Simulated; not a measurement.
# Ba2MnTeO6, PBE +U: a self-consistent calculation at fixed positions

Program: an electronic-structure code (development build), plane waves with its own PAW datasets. The cell is a slab in vacuum. It was generated, and needn't be a real material.

## Input

Lengths are in Å, energies in eV and positions fractional. Keys for the starting density, mixing and convergence are left out.

```yaml
crystal:
  lattice:
    - [5.965655, 0.0, 0.0]
    - [-2.935909, 5.241572, 0.0]
    - [0.0, 0.0, 20.75958584]
  atoms:
    - { symbol: Ba, position: [0.484311, 0.552015, 0.58531739] }
    - { symbol: Ba, position: [0.136474, 0.882313, 0.46709878] }
    - { symbol: Mn, position: [0.802151, 0.219165, 0.52746031] }
    - { symbol: Te, position: [0.458961, 0.543061, 0.4094494] }
    - { symbol: O, position: [0.988265, 0.572068, 0.5872016] }
    - { symbol: O, position: [0.629721, 0.387731, 0.46507324] }
    - { symbol: O, position: [0.632996, 0.858991, 0.46434027] }
    - { symbol: O, position: [0.985424, 0.044789, 0.5905506] }
    - { symbol: O, position: [0.46262, 0.039403, 0.58993321] }
    - { symbol: O, position: [0.152432, 0.392972, 0.46782259] }
kpoints:
  mp_grid: { grid: [4, 4, 1], shift: [0.0, 0.5, 0.0] }
magnetization:
  spin_polarized: true
scf:
  occupations: { method: fermi_dirac }
hamiltonian:
  pseudopotentials: { kind: paw }
  xc: pbe
  hubbard:
    projectors: all-electron-ortho-atomic
    sites: [{ species: Mn, l: d, u_eff: 4.03 }]
efield:
  axis: 3
  dipole_correction: true
  amplitude: -0.293
basis:
  ecutwfc: 420
```

## Result

- Free energy: -26179.1841 eV per cell, -2617.9184 eV per atom (its zero depends on the PAW datasets)
- Energy extrapolated to zero smearing: -26179.1173 eV per cell
- Valence electrons: 87
- k-points at the start of the run: 8
- Spin: collinear
- Total spin moment of the cell: about 3.0 μB

Electrons near each atom are the smooth valence density's integral over a sphere (radii in Å: Ba 1.40, Mn 1.40, Te 1.40, O 0.95). The spheres may overlap, only waves up to 11 Å⁻¹ are summed, and the values aren't ionic charges. The spin moments are the program's own, from other spheres that don't overlap.

| Atom | Electrons | Spin moment, μB |
|---|---|---|
| Ba 1 | 7.30 | 0.01 |
| Ba 2 | 7.32 | 0.01 |
| Mn 3 | 13.92 | 4.06 |
| Te 4 | 14.27 | 0.05 |
| O 5 | 5.37 | -0.62 |
| O 6 | 5.59 | 0.01 |
| O 7 | 5.59 | 0.02 |
| O 8 | 5.34 | -0.69 |
| O 9 | 5.36 | -0.64 |
| O 10 | 5.61 | 0.02 |

Eigenvalues of the Hubbard occupation matrices (spin up; spin down):

- Mn 3 3d: 0.91 0.92 0.99 0.99 1.00; 0.04 0.04 0.04 0.10 0.11

Long-wave Fourier components of the smooth valence density, as the integral over the cell of the density times exp(-iG·r), in electrons:

| h k l | d, Å | Re | Im |
|---|---|---|---|
| 0 0 1 | 20.760 | -78.5 | 2.96 |
| 0 0 2 | 10.380 | 56.2 | -4.29 |
| 0 0 3 | 6.920 | -28.0 | 3.07 |
| 0 1 0 | 5.242 | -10.5 | -5.91 |
| 1 0 0 | 5.205 | -9.06 | 6.56 |
| 0 0 4 | 5.190 | 2.85 | 0.53 |
| 1 -1 0 | 5.165 | 2.45 | 11.1 |
| 0 1 1 | 5.082 | 12.1 | 13.7 |
| 0 1 -1 | 5.082 | 5.05 | -0.70 |
| 1 0 1 | 5.048 | 3.67 | 0.24 |
| 1 0 -1 | 5.048 | 10.3 | -14.3 |
| 1 -1 1 | 5.012 | 2.03 | -17.5 |
| 1 -1 -1 | 5.012 | -3.28 | -2.59 |
| 0 1 2 | 4.679 | -10.2 | -19.9 |

This state isn't known to be the ground state.
